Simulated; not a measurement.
# Eu2Lu2Cu2Cl6, a composed functional: a self-consistent calculation at fixed positions

Program: an electronic-structure code (development build), plane waves with its own PAW datasets. The cell is a known structure type with other elements put in, at an estimated volume. It was generated, and needn't be a real material.

## Input

Lengths are in Å, energies in eV and positions fractional. Keys for the starting density, mixing and convergence are left out.

```yaml
crystal:
  lattice:
    - [4.124334, 0.0, 0.0]
    - [2.062167, -6.862011, 0.0]
    - [0.0, 0.0, -10.678871]
  atoms:
    - { symbol: Eu, position: [0.75518, 0.48964, 0.75] }
    - { symbol: Eu, position: [0.24482, 0.51036, 0.25] }
    - { symbol: Lu, position: [0.0, 0.0, 0.0] }
    - { symbol: Lu, position: [0.0, 0.0, 0.5] }
    - { symbol: Cu, position: [0.47008, 0.05984, 0.75] }
    - { symbol: Cu, position: [0.52992, 0.94016, 0.25] }
    - { symbol: Cl, position: [0.08013, 0.83974, 0.75] }
    - { symbol: Cl, position: [0.91987, 0.16026, 0.25] }
    - { symbol: Cl, position: [0.35886, 0.28228, 0.93912] }
    - { symbol: Cl, position: [0.64114, 0.71772, 0.43912] }
    - { symbol: Cl, position: [0.64114, 0.71772, 0.06088] }
    - { symbol: Cl, position: [0.35886, 0.28228, 0.56088] }
kpoints:
  mp_grid: { grid: [5, 3, 2], shift: [0.0, 0.5, 0.5] }
magnetization:
  spin_polarized: false
scf:
  occupations: { method: cold, width: 0.1923 }
  lower_state_search: "off"
hamiltonian:
  pseudopotentials: { kind: paw }
  xc:
    exchange: { pbe: { weight: 1.0, kappa: 0.702, mu: 0.1646 } }
    correlation: { pbe: { weight: 1.0, beta: 0.0795 } }
total_charge: -1
basis:
  ecutwfc: 420
```

## Result

- Free energy: -66256.3732 eV per cell, -5521.3644 eV per atom (its zero depends on the PAW datasets)
- Energy extrapolated to zero smearing: -66256.1545 eV per cell
- Valence electrons: 165
- k-points at the start of the run: 8
- Spin: not polarised

Electrons near each atom are the smooth valence density's integral over a sphere (radii in Å: Eu 1.40, Lu 1.40, Cu 1.40, Cl 1.28). The spheres may overlap, only waves up to 11 Å⁻¹ are summed, and the values aren't ionic charges.

| Atom | Electrons |
|---|---|
| Eu 1 | 14.75 |
| Eu 2 | 14.75 |
| Lu 3 | 22.74 |
| Lu 4 | 22.74 |
| Cu 5 | 18.36 |
| Cu 6 | 18.36 |
| Cl 7 | 6.24 |
| Cl 8 | 6.24 |
| Cl 9 | 6.22 |
| Cl 10 | 6.22 |
| Cl 11 | 6.22 |
| Cl 12 | 6.22 |

Long-wave Fourier components of the smooth valence density, as its integral over the cell times exp(-iG·r), in electrons:

| h k l | d, Å | Re | Im |
|---|---|---|---|
| 0 1 0 | 6.862 | 51.1 | 0.00 |
| 0 1 1 | 5.773 | 13.5 | 0.00 |
| 0 1 -1 | 5.773 | -13.5 | 0.00 |
| 0 0 2 | 5.339 | -14.0 | 0.00 |
| 0 1 2 | 4.214 | 25.9 | 0.00 |
| 0 1 -2 | 4.214 | 25.9 | 0.00 |
| 1 0 0 | 3.950 | 4.46 | 0.00 |
| 1 1 0 | 3.950 | 4.46 | 0.00 |
| 1 0 1 | 3.704 | -7.42 | 0.00 |
| 1 0 -1 | 3.704 | 7.42 | 0.00 |
| 1 1 1 | 3.704 | 7.42 | 0.00 |
| 1 1 -1 | 3.704 | -7.42 | 0.00 |
| 0 2 0 | 3.431 | 62.1 | 0.00 |
| 0 2 1 | 3.267 | 8.82 | 0.00 |

This state isn't known to be the ground state.
